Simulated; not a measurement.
# Ag6Se4Rb2, r2SCAN: a self-consistent calculation at fixed positions

Program: an electronic-structure code (development build), plane waves with its own PAW datasets. The cell is a known structure type with other elements put in, at an estimated volume, with no exact symmetry. It was generated, and needn't be a real material.

## Input

Lengths are in Å, energies in eV and positions fractional. Keys for the starting density, mixing and convergence are left out.

```yaml
crystal:
  lattice:
    - [0.04840458, 4.56653772, -0.00232477]
    - [8.39601964, -2.19180882, -0.06231571]
    - [3.69183866, 0.04369927, -8.02403651]
  atoms:
    - { symbol: Ag, position: [0.069321, 0.102142, 0.608009] }
    - { symbol: Ag, position: [0.955792, 0.889164, 0.395546] }
    - { symbol: Se, position: [0.517169, 0.057196, 0.777092] }
    - { symbol: Se, position: [0.481673, 0.945998, 0.22845] }
    - { symbol: Ag, position: [0.594074, 0.181265, 0.362478] }
    - { symbol: Ag, position: [0.393753, 0.81932, 0.631143] }
    - { symbol: Ag, position: [0.68895, 0.384821, 0.557276] }
    - { symbol: Ag, position: [0.285295, 0.614226, 0.433912] }
    - { symbol: Se, position: [0.180802, 0.394358, 0.304857] }
    - { symbol: Se, position: [0.80186, 0.597691, 0.702496] }
    - { symbol: Rb, position: [0.165213, 0.275885, 0.9625] }
    - { symbol: Rb, position: [0.871709, 0.734099, 0.04865] }
kpoints:
  mp_grid: { grid: [4, 3, 3], shift: [0.0, 0.5, 0.5] }
magnetization:
  spin_polarized: false
scf:
  occupations: { method: fermi_dirac }
  lower_state_search: "off"
hamiltonian:
  pseudopotentials: { kind: paw }
  xc: r2scan
basis:
  ecutwfc: 500
```

## Result

- Free energy: -74098.1265 eV per cell, -6174.8439 eV per atom (its zero depends on the PAW datasets)
- Energy extrapolated to zero smearing: -74098.1242 eV per cell
- Valence electrons: 196
- k-points at the start of the run: 19
- Spin: not polarised

Electrons near each atom are the smooth valence density's integral over a sphere (radii in Å: Ag 1.40, Se 1.40, Rb 1.40). The spheres may overlap, only waves up to 11 Å⁻¹ are summed, and the values aren't ionic charges.

| Atom | Electrons |
|---|---|
| Ag 1 | 18.05 |
| Ag 2 | 18.05 |
| Se 3 | 15.06 |
| Se 4 | 15.07 |
| Ag 5 | 17.99 |
| Ag 6 | 17.97 |
| Ag 7 | 18.07 |
| Ag 8 | 18.08 |
| Se 9 | 15.03 |
| Se 10 | 15.00 |
| Rb 11 | 7.45 |
| Rb 12 | 7.46 |

Long-wave Fourier components of the smooth valence density, as its integral over the cell times exp(-iG·r), in electrons:

| h k l | d, Å | Re | Im |
|---|---|---|---|
| 0 0 1 | 7.996 | -74.5 | -1.43 |
| 0 1 0 | 7.622 | 18.1 | -0.17 |
| 0 1 1 | 7.271 | -1.44 | -0.28 |
| 0 1 -1 | 4.623 | 7.12 | -0.84 |
| 1 0 0 | 4.397 | -14.6 | -4.40 |
| 0 1 2 | 4.390 | -7.22 | -0.96 |
| 1 -1 0 | 4.351 | -20.7 | -6.06 |
| 0 2 1 | 4.203 | 22.8 | 0.96 |
| 1 0 1 | 4.071 | -12.3 | 0.76 |
| 1 -1 -1 | 4.031 | -13.0 | 0.08 |
| 0 0 2 | 3.998 | -10.5 | 2.00 |
| 0 2 0 | 3.811 | 7.70 | 1.09 |
| 1 0 -1 | 3.667 | 15.2 | 3.99 |
| 1 -1 1 | 3.642 | 27.6 | 5.19 |

This state isn't known to be the ground state.
